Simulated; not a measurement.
# Cu6Ga8, r2SCAN: a self-consistent calculation at fixed positions

Program: an electronic-structure code (development build), plane waves with its own PAW datasets. The cell is a known structure type with other elements put in, at an estimated volume. It was generated, and needn't be a real material.

## Input

Lengths are in Å, energies in eV and positions fractional. Keys for the starting density, mixing and convergence are left out.

```yaml
crystal:
  lattice:
    - [-1.687143, 6.410189, 6.562699]
    - [3.374285, 0.0, 0.0]
    - [1.687143, 6.410189, -6.562699]
  atoms:
    - { symbol: Cu, position: [0.678, 0.678, 0.322] }
    - { symbol: Cu, position: [0.322, 0.322, 0.678] }
    - { symbol: Ga, position: [0.798, 0.298, 0.202] }
    - { symbol: Ga, position: [0.202, 0.702, 0.798] }
    - { symbol: Ga, position: [0.112, 0.0, 0.112] }
    - { symbol: Ga, position: [0.888, 0.0, 0.888] }
    - { symbol: Ga, position: [0.386, 0.148, 0.09] }
    - { symbol: Ga, position: [0.91, 0.148, 0.614] }
    - { symbol: Ga, position: [0.614, 0.852, 0.91] }
    - { symbol: Ga, position: [0.09, 0.852, 0.386] }
    - { symbol: Cu, position: [0.435, 0.589, 0.257] }
    - { symbol: Cu, position: [0.743, 0.589, 0.565] }
    - { symbol: Cu, position: [0.565, 0.411, 0.743] }
    - { symbol: Cu, position: [0.257, 0.411, 0.435] }
kpoints:
  mp_grid: { grid: [2, 6, 2], shift: [0.0, 0.5, 0.0] }
magnetization:
  spin_polarized: false
scf:
  occupations: { method: fermi_dirac, width: 0.1311 }
  lower_state_search: "off"
hamiltonian:
  pseudopotentials: { kind: paw }
  xc: r2scan
basis:
  ecutwfc: 500
```

## Result

- Free energy: -70101.3513 eV per cell, -5007.2394 eV per atom (its zero depends on the PAW datasets)
- Energy extrapolated to zero smearing: -70101.1767 eV per cell
- Valence electrons: 218
- k-points at the start of the run: 9
- Spin: not polarised

Electrons near each atom are the smooth valence density's integral over a sphere (radii in Å: Cu 1.40, Ga 1.40). The spheres may overlap, only waves up to 11 Å⁻¹ are summed, and the values aren't ionic charges.

| Atom | Electrons |
|---|---|
| Cu 1 | 18.60 |
| Cu 2 | 18.60 |
| Ga 3 | 11.84 |
| Ga 4 | 11.84 |
| Ga 5 | 11.85 |
| Ga 6 | 11.85 |
| Ga 7 | 12.00 |
| Ga 8 | 12.00 |
| Ga 9 | 12.00 |
| Ga 10 | 12.00 |
| Cu 11 | 18.56 |
| Cu 12 | 18.56 |
| Cu 13 | 18.56 |
| Cu 14 | 18.56 |

Long-wave Fourier components of the smooth valence density, as its integral over the cell times exp(-iG·r), in electrons:

| h k l | d, Å | Re | Im |
|---|---|---|---|
| 0 0 1 | 9.171 | -23.0 | 0.00 |
| 1 0 0 | 9.171 | -23.0 | 0.00 |
| 1 0 -1 | 6.563 | -0.13 | 0.00 |
| 1 0 1 | 6.410 | -8.98 | 0.00 |
| 0 0 2 | 4.586 | -33.3 | 0.00 |
| 2 0 0 | 4.586 | -33.3 | 0.00 |
| 1 0 -2 | 4.141 | 32.5 | 0.00 |
| 2 0 -1 | 4.141 | 32.5 | 0.00 |
| 1 0 2 | 4.064 | 29.2 | 0.00 |
| 2 0 1 | 4.064 | 29.2 | 0.00 |
| 2 0 -2 | 3.281 | -50.7 | 0.00 |
| 0 1 0 | 3.268 | -28.3 | 0.00 |
| 1 -1 -1 | 3.268 | -28.3 | 0.00 |
| 0 1 1 | 3.263 | 62.9 | 0.00 |

This state isn't known to be the ground state.
